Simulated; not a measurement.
# Al2Te4Au, PBE with spin-orbit coupling: a self-consistent calculation at fixed positions

Program: an electronic-structure code (development build), plane waves with its own PAW datasets. The cell is a known structure type with other elements put in, then strained and with its atoms displaced. It was generated, and needn't be a real material.

## Input

Lengths are in Å, energies in eV and positions fractional. Keys for the starting density, mixing and convergence are left out.

```yaml
crystal:
  lattice:
    - [0.010459, 5.97244, 0.03075]
    - [6.001574, 0.010459, -0.000339]
    - [3.006358, 2.960438, -6.035357]
  atoms:
    - { symbol: Al, position: [0.805297, 0.253785, 0.486602] }
    - { symbol: Te, position: [0.33105, 0.3809, 0.784568] }
    - { symbol: Te, position: [0.64534, 0.131456, 0.24525] }
    - { symbol: Te, position: [0.834415, 0.847163, 0.757874] }
    - { symbol: Te, position: [0.107326, 0.601196, 0.248832] }
    - { symbol: Au, position: [0.007998, 0.016348, 0.994086] }
    - { symbol: Al, position: [0.537485, 0.505259, 0.979286] }
kpoints:
  mp_grid: { grid: [4, 4, 3], shift: [0.0, 0.0, 0.0] }
magnetization:
  noncollinear: true
  spin_orbit: true
scf:
  occupations: { method: fermi_dirac }
hamiltonian:
  pseudopotentials: { kind: paw_fr }
  xc: pbe
basis:
  ecutwfc: 420
```

## Result

- Free energy: -42191.7830 eV per cell, -6027.3976 eV per atom (its zero depends on the PAW datasets)
- Energy extrapolated to zero smearing: -42191.7192 eV per cell
- Valence electrons: 89
- k-points at the start of the run: 26
- Spin: spinor wavefunctions, with every site's spin moment under 0.01 μB

Electrons near each atom are the smooth valence density's integral over a sphere (radii in Å: Al 1.40, Te 1.40, Au 1.40). The spheres may overlap, only waves up to 11 Å⁻¹ are summed, and the values aren't ionic charges.

| Atom | Electrons |
|---|---|
| Al 1 | 2.30 |
| Te 2 | 14.27 |
| Te 3 | 14.25 |
| Te 4 | 14.38 |
| Te 5 | 14.32 |
| Au 6 | 18.08 |
| Al 7 | 2.45 |

Long-wave Fourier components of the smooth valence density, as its integral over the cell times exp(-iG·r), in electrons:

| h k l | d, Å | Re | Im |
|---|---|---|---|
| 0 0 1 | 6.050 | 20.8 | 0.36 |
| 1 0 0 | 5.377 | 17.5 | 3.20 |
| 0 1 1 | 5.377 | 8.84 | -1.40 |
| 0 1 0 | 5.376 | 10.5 | -3.28 |
| 1 0 1 | 5.334 | 14.8 | -5.18 |
| 1 1 1 | 4.241 | 14.9 | -4.71 |
| 1 -1 0 | 4.226 | 14.0 | 7.01 |
| 1 1 0 | 3.485 | 6.57 | 38.0 |
| 1 -1 -1 | 3.477 | 19.6 | -41.0 |
| 1 1 2 | 3.461 | 17.7 | -42.0 |
| 1 -1 1 | 3.453 | 14.2 | 43.0 |
| 1 0 -1 | 3.359 | 9.18 | -1.20 |
| 0 1 2 | 3.348 | 16.2 | -4.69 |
| 0 1 -1 | 3.348 | 14.0 | -2.27 |

This state isn't known to be the ground state.
